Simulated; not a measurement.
# Se, PBE: a self-consistent calculation at fixed positions

Program: an electronic-structure code (development build), plane waves with its own PAW datasets. The system is an isolated atom, molecule or cluster in a periodic box.

## Input

Lengths are in Å, energies in eV and positions fractional. Keys for the starting density, mixing and convergence are left out.

```yaml
crystal:
  lattice:
    - [9.118649, 0.0, 0.0]
    - [0.0, 5.772495, 0.0]
    - [0.0, 0.0, 9.058574]
  atoms:
    - { symbol: Se, position: [0.854454, 0.690719, 0.964998] }
kpoints:
  mp_grid: { grid: [1, 1, 1], shift: [0.0, 0.0, 0.0] }
magnetization:
  spin_polarized: false
scf:
  occupations: { method: fermi_dirac }
  lower_state_search: "off"
hamiltonian:
  pseudopotentials: { kind: paw }
  xc: pbe
basis:
  ecutwfc: 420
```

## Result

- Free energy: -5465.9013 eV per cell, -5465.9013 eV per atom (its zero depends on the PAW datasets)
- Energy extrapolated to zero smearing: -5465.7109 eV per cell
- Valence electrons: 16
- k-points at the start of the run: 1
- Spin: not polarised

Electrons near each atom are the smooth valence density's integral over a sphere (radii in Å: Se 1.40). The spheres may overlap, only waves up to 11 Å⁻¹ are summed, and the values aren't ionic charges.

| Atom | Electrons |
|---|---|
| Se 1 | 14.46 |

Long-wave Fourier components of the smooth valence density, as its integral over the cell times exp(-iG·r), in electrons:

| h k l | d, Å | Re | Im |
|---|---|---|---|
| 1 0 0 | 9.119 | 9.26 | 12.0 |
| 0 0 1 | 9.059 | 14.8 | 3.31 |
| 1 0 1 | 6.426 | 6.10 | 13.1 |
| 1 0 -1 | 6.426 | 11.1 | 9.23 |
| 0 1 0 | 5.772 | -5.15 | 13.2 |
| 1 1 0 | 4.877 | -13.0 | 3.78 |
| 1 -1 0 | 4.877 | 6.97 | -11.6 |
| 0 1 1 | 4.868 | -7.53 | 11.2 |
| 0 1 -1 | 4.868 | -2.05 | 13.3 |
| 2 0 0 | 4.559 | -3.36 | 12.7 |
| 0 0 2 | 4.529 | 11.9 | 5.59 |
| 1 1 1 | 4.294 | -12.9 | 0.82 |
| 1 1 -1 | 4.294 | -11.3 | 6.23 |
| 1 -1 1 | 4.294 | 8.92 | -9.35 |

This state isn't known to be the ground state.
